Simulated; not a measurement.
# Ir3Nb, PBE: a self-consistent calculation at fixed positions

Program: an electronic-structure code (development build), plane waves with its own PAW datasets. The cell is a known structure type with other elements put in, then strained and with its atoms displaced. It was generated, and needn't be a real material.

## Input

Lengths are in Å, energies in eV and positions fractional. Keys for the starting density, mixing and convergence are left out.

```yaml
crystal:
  lattice:
    - [3.723576, 0.016295, -0.012068]
    - [0.016295, 3.74798, -0.010189]
    - [-0.012068, -0.010189, 3.766389]
  atoms:
    - { symbol: Ir, position: [0.995415, 0.470879, 0.523819] }
    - { symbol: Ir, position: [0.493616, 0.99371, 0.534437] }
    - { symbol: Ir, position: [0.465368, 0.476682, 0.985483] }
    - { symbol: Nb, position: [0.982786, 0.044146, 0.015291] }
kpoints:
  mp_grid: { grid: [5, 5, 5], shift: [0.5, 0.0, 0.0] }
magnetization:
  spin_polarized: false
scf:
  occupations: { method: methfessel_paxton, width: 0.0541 }
  lower_state_search: "off"
hamiltonian:
  pseudopotentials: { kind: paw }
  xc: pbe
basis:
  ecutwfc: 420
```

## Result

- Free energy: -40358.2957 eV per cell, -10089.5739 eV per atom (its zero depends on the PAW datasets)
- Energy extrapolated to zero smearing: -40358.2956 eV per cell
- Valence electrons: 64
- k-points at the start of the run: 63
- Spin: not polarised

Electrons near each atom are the smooth valence density's integral over a sphere (radii in Å: Ir 1.40, Nb 1.40). The spheres may overlap, only waves up to 11 Å⁻¹ are summed, and the values aren't ionic charges.

| Atom | Electrons |
|---|---|
| Ir 1 | 16.75 |
| Ir 2 | 16.68 |
| Ir 3 | 16.77 |
| Nb 4 | 12.24 |

Long-wave Fourier components of the smooth valence density, as its integral over the cell times exp(-iG·r), in electrons:

| h k l | d, Å | Re | Im |
|---|---|---|---|
| 0 0 1 | 3.766 | -3.19 | 4.66 |
| 0 1 0 | 3.748 | -3.50 | -5.81 |
| 1 0 0 | 3.723 | -3.26 | -1.80 |
| 0 1 -1 | 2.664 | -3.15 | -0.97 |
| 1 0 -1 | 2.656 | -3.06 | 0.74 |
| 1 1 0 | 2.653 | -3.28 | -0.44 |
| 0 1 1 | 2.650 | -2.87 | -2.39 |
| 1 0 1 | 2.639 | -2.51 | -3.04 |
| 1 -1 0 | 2.630 | -3.18 | 4.17 |
| 1 1 -1 | 2.178 | 23.0 | 5.68 |
| 1 1 1 | 2.160 | 22.8 | 1.26 |
| 1 -1 -1 | 2.157 | 23.0 | 3.20 |
| 1 -1 1 | 2.156 | 22.9 | -1.06 |
| 0 0 2 | 1.883 | 17.5 | -3.30 |

This state isn't known to be the ground state.
